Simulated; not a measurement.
# P4Tl2Y2, PBE: a self-consistent calculation at fixed positions

Program: an electronic-structure code (development build), plane waves with its own PAW datasets. The cell is a known structure type with other elements put in, then strained and with its atoms displaced. It was generated, and needn't be a real material.

## Input

Lengths are in Å, energies in eV and positions fractional. Keys for the starting density, mixing and convergence are left out.

```yaml
crystal:
  lattice:
    - [2.763505, 2.803346, -0.011807]
    - [2.831202, -2.87032, -0.011262]
    - [0.042272, 0.000987, -9.872779]
  atoms:
    - { symbol: P, position: [0.211779, 0.219682, 0.0117] }
    - { symbol: P, position: [0.704042, 0.713265, 0.96406] }
    - { symbol: Tl, position: [0.191127, 0.284517, 0.50785] }
    - { symbol: Tl, position: [0.788996, 0.675131, 0.487618] }
    - { symbol: "Y", position: [0.227816, 0.723196, 0.736299] }
    - { symbol: "Y", position: [0.724601, 0.291324, 0.240133] }
    - { symbol: P, position: [0.253185, 0.691294, 0.319606] }
    - { symbol: P, position: [0.801251, 0.289828, 0.641397] }
kpoints:
  mp_grid: { grid: [5, 5, 2], shift: [0.5, 0.0, 0.0] }
magnetization:
  spin_polarized: false
scf:
  occupations: { method: fermi_dirac }
  lower_state_search: "off"
hamiltonian:
  pseudopotentials: { kind: paw }
  xc: pbe
basis:
  ecutwfc: 420
```

## Result

- Free energy: -33598.8733 eV per cell, -4199.8592 eV per atom (its zero depends on the PAW datasets)
- Energy extrapolated to zero smearing: -33598.7930 eV per cell
- Valence electrons: 68
- k-points at the start of the run: 26
- Spin: not polarised

Electrons near each atom are the smooth valence density's integral over a sphere (radii in Å: P 1.39, Tl 1.40, Y 1.40). The spheres may overlap, only waves up to 11 Å⁻¹ are summed, and the values aren't ionic charges.

| Atom | Electrons |
|---|---|
| P 1 | 4.12 |
| P 2 | 4.14 |
| Tl 3 | 12.42 |
| Tl 4 | 12.29 |
| Y 5 | 9.04 |
| Y 6 | 9.01 |
| P 7 | 4.86 |
| P 8 | 5.76 |

Long-wave Fourier components of the smooth valence density, as its integral over the cell times exp(-iG·r), in electrons:

| h k l | d, Å | Re | Im |
|---|---|---|---|
| 0 0 1 | 9.873 | -20.2 | -0.26 |
| 0 0 2 | 4.936 | 7.53 | -1.56 |
| 0 1 0 | 4.031 | -10.9 | -0.74 |
| 1 0 0 | 3.936 | 5.88 | 0.12 |
| 0 1 1 | 3.740 | -1.96 | 1.26 |
| 0 1 -1 | 3.724 | 14.6 | -0.72 |
| 1 0 1 | 3.664 | 2.93 | 2.53 |
| 1 0 -1 | 3.648 | -14.3 | -2.32 |
| 0 0 3 | 3.291 | -6.74 | 1.91 |
| 0 1 2 | 3.131 | -7.54 | -1.96 |
| 0 1 -2 | 3.114 | 3.97 | -1.37 |
| 1 0 2 | 3.087 | 4.42 | -0.12 |
| 1 0 -2 | 3.068 | 3.88 | 1.89 |
| 1 -1 0 | 2.836 | 0.83 | -1.64 |

This state isn't known to be the ground state.
